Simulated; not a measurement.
# O6F2Rb6B2, RPBE: a self-consistent calculation at fixed positions

Program: an electronic-structure code (development build), plane waves with its own PAW datasets. The cell is a known structure type with other elements put in, at an estimated volume, with no exact symmetry. It was generated, and needn't be a real material.

## Input

Lengths are in Å, energies in eV and positions fractional. Keys for the starting density, mixing and convergence are left out.

```yaml
crystal:
  lattice:
    - [3.79763981, 2.23188636, 5.71671896]
    - [-3.92473039, 2.27950535, 5.78331014]
    - [-0.02230629, -4.49614152, 5.74412707]
  atoms:
    - { symbol: O, position: [0.93321, 0.730456, 0.595376] }
    - { symbol: O, position: [0.553648, 0.917986, 0.76623] }
    - { symbol: O, position: [0.753869, 0.589749, 0.918572] }
    - { symbol: O, position: [0.051701, 0.254904, 0.436758] }
    - { symbol: O, position: [0.404372, 0.096284, 0.234197] }
    - { symbol: O, position: [0.245891, 0.441987, 0.080094] }
    - { symbol: F, position: [0.033317, 0.989198, 0.986047] }
    - { symbol: F, position: [0.489696, 0.509626, 0.494119] }
    - { symbol: Rb, position: [0.335123, 0.74779, 0.172422] }
    - { symbol: Rb, position: [0.176747, 0.315421, 0.737491] }
    - { symbol: Rb, position: [0.771632, 0.156851, 0.33631] }
    - { symbol: Rb, position: [0.678139, 0.250161, 0.802747] }
    - { symbol: Rb, position: [0.812621, 0.683912, 0.241315] }
    - { symbol: Rb, position: [0.252601, 0.834885, 0.666954] }
    - { symbol: B, position: [0.76696, 0.738408, 0.745911] }
    - { symbol: B, position: [0.258692, 0.240145, 0.235406] }
kpoints:
  mp_grid: { grid: [3, 3, 3], shift: [0.0, 0.5, 0.0] }
magnetization:
  spin_polarized: false
scf:
  occupations: { method: gaussian, width: 0.2159 }
  lower_state_search: "off"
hamiltonian:
  pseudopotentials: { kind: paw }
  xc: rpbe
basis:
  ecutwfc: 420
```

## Result

- Free energy: -25002.7424 eV per cell, -1562.6714 eV per atom (its zero depends on the PAW datasets)
- Energy extrapolated to zero smearing: -25002.6210 eV per cell
- Valence electrons: 110
- k-points at the start of the run: 14
- Spin: not polarised

Electrons near each atom are the smooth valence density's integral over a sphere (radii in Å: O 0.95, F 0.96, Rb 1.40, B 1.15). The spheres may overlap, only waves up to 11 Å⁻¹ are summed, and the values aren't ionic charges.

| Atom | Electrons |
|---|---|
| O 1 | 5.94 |
| O 2 | 5.63 |
| O 3 | 5.86 |
| O 4 | 5.60 |
| O 5 | 6.08 |
| O 6 | 5.70 |
| F 7 | 6.72 |
| F 8 | 6.72 |
| Rb 9 | 7.53 |
| Rb 10 | 7.52 |
| Rb 11 | 7.49 |
| Rb 12 | 7.50 |
| Rb 13 | 7.50 |
| Rb 14 | 7.52 |
| B 15 | 6.20 |
| B 16 | 5.99 |

Long-wave Fourier components of the smooth valence density, as its integral over the cell times exp(-iG·r), in electrons:

| h k l | d, Å | Re | Im |
|---|---|---|---|
| 0 1 0 | 6.310 | 0.34 | 1.65 |
| 0 0 1 | 6.283 | -0.50 | 1.95 |
| 1 0 0 | 6.189 | 0.83 | -2.43 |
| 1 1 1 | 5.747 | -1.87 | -0.65 |
| 1 1 0 | 5.320 | -2.02 | -3.27 |
| 0 1 1 | 5.311 | -0.51 | 3.61 |
| 1 0 1 | 5.269 | -3.56 | -0.47 |
| 0 1 -1 | 3.909 | 6.78 | 2.00 |
| 1 0 -1 | 3.868 | 4.64 | -2.53 |
| 1 -1 0 | 3.861 | 6.25 | -0.33 |
| 1 2 1 | 3.658 | 26.9 | -0.04 |
| 1 1 2 | 3.631 | 27.4 | 2.03 |
| 2 1 1 | 3.597 | 25.1 | -3.63 |
| 1 1 -1 | 3.314 | -3.17 | 0.52 |

This state isn't known to be the ground state.
